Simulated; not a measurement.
# La6Sb2O6, PBE: a self-consistent calculation at fixed positions

Program: an electronic-structure code (development build), plane waves with its own PAW datasets. The cell matches entry 4102587 of the Crystallography Open Database, at 0.977 times its volume per atom.

## Input

Lengths are in Å, energies in eV and positions fractional. Keys for the starting density, mixing and convergence are left out.

```yaml
crystal:
  lattice:
    - [0.0, 4.072579, 0.0]
    - [6.873283, -2.03629, 0.0]
    - [-1.020843, 2.03629, -10.75647]
  atoms:
    - { symbol: La, position: [0.61891, 0.79292, 0.5551] }
    - { symbol: La, position: [0.38109, 0.20708, 0.4449] }
    - { symbol: La, position: [0.62741, 0.35633, 0.10151] }
    - { symbol: La, position: [0.37259, 0.64367, 0.89849] }
    - { symbol: La, position: [0.15413, 0.10214, 0.79388] }
    - { symbol: La, position: [0.84587, 0.89786, 0.20612] }
    - { symbol: Sb, position: [0.12196, 0.56169, 0.31777] }
    - { symbol: Sb, position: [0.87804, 0.43831, 0.68223] }
    - { symbol: O, position: [0.1891, 0.9672, 0.589] }
    - { symbol: O, position: [0.8109, 0.0328, 0.411] }
    - { symbol: O, position: [0.4367, 0.0751, 0.2017] }
    - { symbol: O, position: [0.5633, 0.9249, 0.7983] }
    - { symbol: O, position: [0.1614, 0.3105, 0.9877] }
    - { symbol: O, position: [0.8386, 0.6895, 0.0123] }
kpoints:
  mp_grid: { grid: [5, 3, 2], shift: [0.5, 0.5, 0.5] }
magnetization:
  spin_polarized: false
scf:
  occupations: { method: fermi_dirac }
  lower_state_search: "off"
hamiltonian:
  pseudopotentials: { kind: paw }
  xc: pbe
basis:
  ecutwfc: 420
```

## Result

- Free energy: -53898.7642 eV per cell, -3849.9117 eV per atom (its zero depends on the PAW datasets)
- Energy extrapolated to zero smearing: -53898.7633 eV per cell
- Valence electrons: 132
- k-points at the start of the run: 15
- Spin: not polarised

Electrons near each atom are the smooth valence density's integral over a sphere (radii in Å: La 1.40, Sb 1.40, O 0.95). The spheres may overlap, only waves up to 11 Å⁻¹ are summed, and the values aren't ionic charges.

| Atom | Electrons |
|---|---|
| La 1 | 8.24 |
| La 2 | 8.24 |
| La 3 | 8.31 |
| La 4 | 8.31 |
| La 5 | 8.31 |
| La 6 | 8.31 |
| Sb 7 | 13.25 |
| Sb 8 | 13.25 |
| O 9 | 5.72 |
| O 10 | 5.72 |
| O 11 | 5.68 |
| O 12 | 5.68 |
| O 13 | 5.67 |
| O 14 | 5.67 |

Long-wave Fourier components of the smooth valence density, as its integral over the cell times exp(-iG·r), in electrons:

| h k l | d, Å | Re | Im |
|---|---|---|---|
| 0 0 1 | 10.757 | -3.94 | 0.00 |
| 0 1 -1 | 6.037 | -9.56 | 0.00 |
| 0 1 1 | 5.541 | -9.08 | 0.00 |
| 0 0 2 | 5.378 | -6.87 | 0.00 |
| 0 1 -2 | 4.437 | 1.86 | 0.00 |
| 0 1 2 | 4.047 | -4.94 | 0.00 |
| 1 0 0 | 3.859 | 5.49 | 0.00 |
| 1 -1 1 | 3.859 | 5.49 | 0.00 |
| 1 -1 0 | 3.823 | -4.20 | 0.00 |
| 1 0 1 | 3.823 | -4.20 | 0.00 |
| 0 0 3 | 3.586 | 5.88 | 0.00 |
| 1 0 -1 | 3.468 | -2.97 | 0.00 |
| 1 -1 2 | 3.468 | -2.97 | 0.00 |
| 0 2 0 | 3.421 | 13.8 | 0.00 |

This state isn't known to be the ground state.
